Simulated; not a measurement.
# SbIrMn, a composed functional: a self-consistent calculation at fixed positions

Program: an electronic-structure code (development build), plane waves with its own PAW datasets. The cell is a known structure type with other elements put in, then strained and with its atoms displaced. It was generated, and needn't be a real material.

## Input

Lengths are in Å, energies in eV and positions fractional. Keys for the starting density, mixing and convergence are left out.

```yaml
crystal:
  lattice:
    - [0.001077, 3.087565, 3.101934]
    - [3.207069, -0.02412, 3.127132]
    - [3.11401, 3.019702, 0.068939]
  atoms:
    - { symbol: Sb, position: [0.010912, 0.001719, 0.99186] }
    - { symbol: Ir, position: [0.266334, 0.24036, 0.243581] }
    - { symbol: Mn, position: [0.506109, 0.516628, 0.490716] }
kpoints:
  mp_grid: { grid: [5, 5, 5], shift: [0.5, 0.0, 0.0] }
magnetization:
  spin_polarized: false
scf:
  occupations: { method: fermi_dirac, width: 0.0313 }
  lower_state_search: "off"
hamiltonian:
  pseudopotentials: { kind: paw }
  xc: { exchange: rpbe, correlation: none }
basis:
  ecutwfc: 420
```

## Result

- Free energy: -22109.4403 eV per cell, -7369.8134 eV per atom (its zero depends on the PAW datasets)
- Energy extrapolated to zero smearing: -22109.4252 eV per cell
- Valence electrons: 47
- k-points at the start of the run: 63
- Spin: not polarised

Electrons near each atom are the smooth valence density's integral over a sphere (radii in Å: Sb 1.40, Ir 1.40, Mn 1.40). The spheres may overlap, only waves up to 11 Å⁻¹ are summed, and the values aren't ionic charges.

| Atom | Electrons |
|---|---|
| Sb 1 | 13.24 |
| Ir 2 | 16.08 |
| Mn 3 | 14.30 |

Long-wave Fourier components of the smooth valence density, as the integral over the cell of the density times exp(-iG·r), in electrons:

| h k l | d, Å | Re | Im |
|---|---|---|---|
| 0 1 0 | 3.634 | -0.55 | -10.6 |
| 1 1 1 | 3.598 | -1.29 | 12.3 |
| 1 0 0 | 3.597 | -2.55 | -11.8 |
| 0 0 1 | 3.493 | -0.92 | -11.5 |
| 0 1 1 | 3.158 | 9.52 | -1.18 |
| 1 1 0 | 3.079 | 9.27 | -1.80 |
| 1 0 1 | 3.064 | 9.40 | 0.69 |
| 1 2 1 | 2.239 | 21.7 | -1.43 |
| 1 -1 0 | 2.233 | 21.7 | -0.94 |
| 2 1 1 | 2.188 | 21.1 | -2.31 |
| 1 0 -1 | 2.172 | 20.9 | -2.47 |
| 1 1 2 | 2.167 | 21.0 | 0.18 |
| 0 1 -1 | 2.156 | 20.7 | -1.57 |
| 0 2 1 | 1.924 | -2.43 | 6.35 |

This state isn't known to be the ground state. Spin polarisation was switched off, and a magnetic state may lie much lower.
